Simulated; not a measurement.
# SmPd2K2O6, PBE: a self-consistent calculation at fixed positions

Program: an electronic-structure code (development build), plane waves with its own PAW datasets. The cell is a crystal's, with a point defect. It was generated, and needn't be a real material.

## Input

Lengths are in Å, energies in eV and positions fractional. Keys for the starting density, mixing and convergence are left out.

```yaml
crystal:
  lattice:
    - [0.019444, 4.041318, -0.004359]
    - [6.743083, -1.988232, -0.006833]
    - [1.927758, 0.01709, -7.376929]
  atoms:
    - { symbol: Sm, position: [0.650113, 0.296542, 0.92119] }
    - { symbol: Pd, position: [0.00277, 0.006436, 0.222744] }
    - { symbol: Pd, position: [0.985489, 0.981344, 0.787571] }
    - { symbol: K, position: [0.366445, 0.722886, 0.566041] }
    - { symbol: K, position: [0.640931, 0.276858, 0.439492] }
    - { symbol: O, position: [0.831702, 0.661985, 0.878263] }
    - { symbol: O, position: [0.166303, 0.349707, 0.123615] }
    - { symbol: O, position: [0.493857, 0.98708, 0.806914] }
    - { symbol: O, position: [0.501505, 0.011153, 0.199734] }
    - { symbol: O, position: [0.153303, 0.289779, 0.733447] }
    - { symbol: O, position: [0.865671, 0.693282, 0.279505] }
kpoints:
  mp_grid: { grid: [5, 3, 3], shift: [0.5, 0.5, 0.5] }
magnetization:
  spin_polarized: false
scf:
  occupations: { method: fermi_dirac }
  lower_state_search: "off"
hamiltonian:
  pseudopotentials: { kind: paw }
  xc: pbe
total_charge: -2
basis:
  ecutwfc: 420
```

## Result

- Free energy: -28650.0451 eV per cell, -2604.5496 eV per atom (its zero depends on the PAW datasets)
- Energy extrapolated to zero smearing: -28649.6241 eV per cell
- Valence electrons: 108
- k-points at the start of the run: 23
- Spin: not polarised

Electrons near each atom are the smooth valence density's integral over a sphere (radii in Å: Sm 1.40, Pd 1.40, K 1.40, O 0.95). The spheres may overlap, only waves up to 11 Å⁻¹ are summed, and the values aren't ionic charges.

| Atom | Electrons |
|---|---|
| Sm 1 | 13.69 |
| Pd 2 | 17.46 |
| Pd 3 | 17.57 |
| K 4 | 7.89 |
| K 5 | 7.89 |
| O 6 | 5.51 |
| O 7 | 5.49 |
| O 8 | 5.64 |
| O 9 | 5.63 |
| O 10 | 5.63 |
| O 11 | 5.47 |

Long-wave Fourier components of the smooth valence density, as its integral over the cell times exp(-iG·r), in electrons:

| h k l | d, Å | Re | Im |
|---|---|---|---|
| 0 0 1 | 7.374 | 15.1 | 6.51 |
| 0 1 0 | 6.531 | 27.3 | -11.5 |
| 0 1 1 | 5.654 | 6.15 | -11.9 |
| 0 1 -1 | 4.369 | 3.26 | -8.26 |
| 1 0 0 | 3.870 | 14.2 | 9.20 |
| 1 -1 0 | 3.851 | 13.0 | -8.73 |
| 0 0 2 | 3.687 | -27.5 | 10.9 |
| 0 1 2 | 3.630 | -27.9 | -6.62 |
| 1 0 1 | 3.542 | 6.32 | 3.19 |
| 1 -1 -1 | 3.521 | 7.06 | -4.70 |
| 1 0 -1 | 3.323 | 5.85 | 9.90 |
| 1 -1 1 | 3.316 | 4.14 | -7.91 |
| 0 2 1 | 3.314 | 3.58 | 0.14 |
| 0 2 0 | 3.265 | 4.05 | 6.28 |

This state isn't known to be the ground state.
